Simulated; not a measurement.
# F6PtMn, PBE with spin-orbit coupling: a self-consistent calculation at fixed positions

Program: an electronic-structure code (development build), plane waves with its own PAW datasets. The cell is strained, with displaced atoms. It was generated, and needn't be a real material.

## Input

Lengths are in Å, energies in eV and positions fractional. Keys for the starting density, mixing and convergence are left out.

```yaml
crystal:
  lattice:
    - [5.064089, -0.008586, 0.038779]
    - [-2.53948, 4.21395, -0.002841]
    - [0.041094, -2.788628, 4.508012]
  atoms:
    - { symbol: F, position: [0.301467, 0.936425, 0.791795] }
    - { symbol: F, position: [0.841116, 0.067014, 0.734001] }
    - { symbol: F, position: [0.621929, 0.509245, 0.780349] }
    - { symbol: F, position: [0.749713, 0.10115, 0.212195] }
    - { symbol: F, position: [0.149738, 0.925948, 0.266875] }
    - { symbol: F, position: [0.336266, 0.490123, 0.230588] }
    - { symbol: Pt, position: [0.950781, 0.99377, 0.006599] }
    - { symbol: Mn, position: [0.504426, 0.94345, 0.475312] }
kpoints:
  mp_grid: { grid: [4, 5, 4], shift: [0.0, 0.5, 0.0] }
magnetization:
  noncollinear: true
  spin_orbit: true
scf:
  occupations: { method: fermi_dirac }
hamiltonian:
  pseudopotentials: { kind: paw_fr }
  xc: pbe
basis:
  ecutwfc: 420
```

## Result

- Free energy: -21296.7008 eV per cell, -2662.0876 eV per atom (its zero depends on the PAW datasets)
- Energy extrapolated to zero smearing: -21296.5864 eV per cell
- Valence electrons: 75
- k-points at the start of the run: 42
- Spin: spinor wavefunctions, with every site's spin moment under 0.01 μB

Electrons near each atom are the smooth valence density's integral over a sphere (radii in Å: F 0.96, Pt 1.40, Mn 1.40). The spheres may overlap, only waves up to 11 Å⁻¹ are summed, and the values aren't ionic charges.

| Atom | Electrons |
|---|---|
| F 1 | 6.71 |
| F 2 | 6.89 |
| F 3 | 6.82 |
| F 4 | 7.17 |
| F 5 | 6.74 |
| F 6 | 6.89 |
| Pt 7 | 19.16 |
| Mn 8 | 15.66 |

Long-wave Fourier components of the smooth valence density, as its integral over the cell times exp(-iG·r), in electrons:

| h k l | d, Å | Re | Im |
|---|---|---|---|
| 0 0 1 | 4.519 | 5.38 | -2.49 |
| 1 0 0 | 4.148 | -1.99 | 3.72 |
| 1 -1 0 | 4.127 | 4.03 | 9.22 |
| 0 1 -1 | 4.011 | 2.27 | -2.40 |
| 1 -1 1 | 3.674 | 28.2 | 0.65 |
| 1 0 -1 | 3.622 | 27.8 | 5.51 |
| 0 1 0 | 3.589 | 31.8 | 3.48 |
| 1 0 1 | 2.692 | 10.3 | 1.05 |
| 1 -1 -1 | 2.660 | 11.5 | -2.73 |
| 0 1 -2 | 2.630 | 15.2 | 2.51 |
| 2 -1 0 | 2.532 | 4.04 | 2.70 |
| 1 -2 1 | 2.458 | 0.66 | -3.89 |
| 1 1 -1 | 2.451 | 6.40 | 5.99 |
| 1 -1 2 | 2.310 | 4.41 | 1.32 |

A later search on this cell and these settings reached a state 226 meV per atom lower, so the state above isn't the ground state.
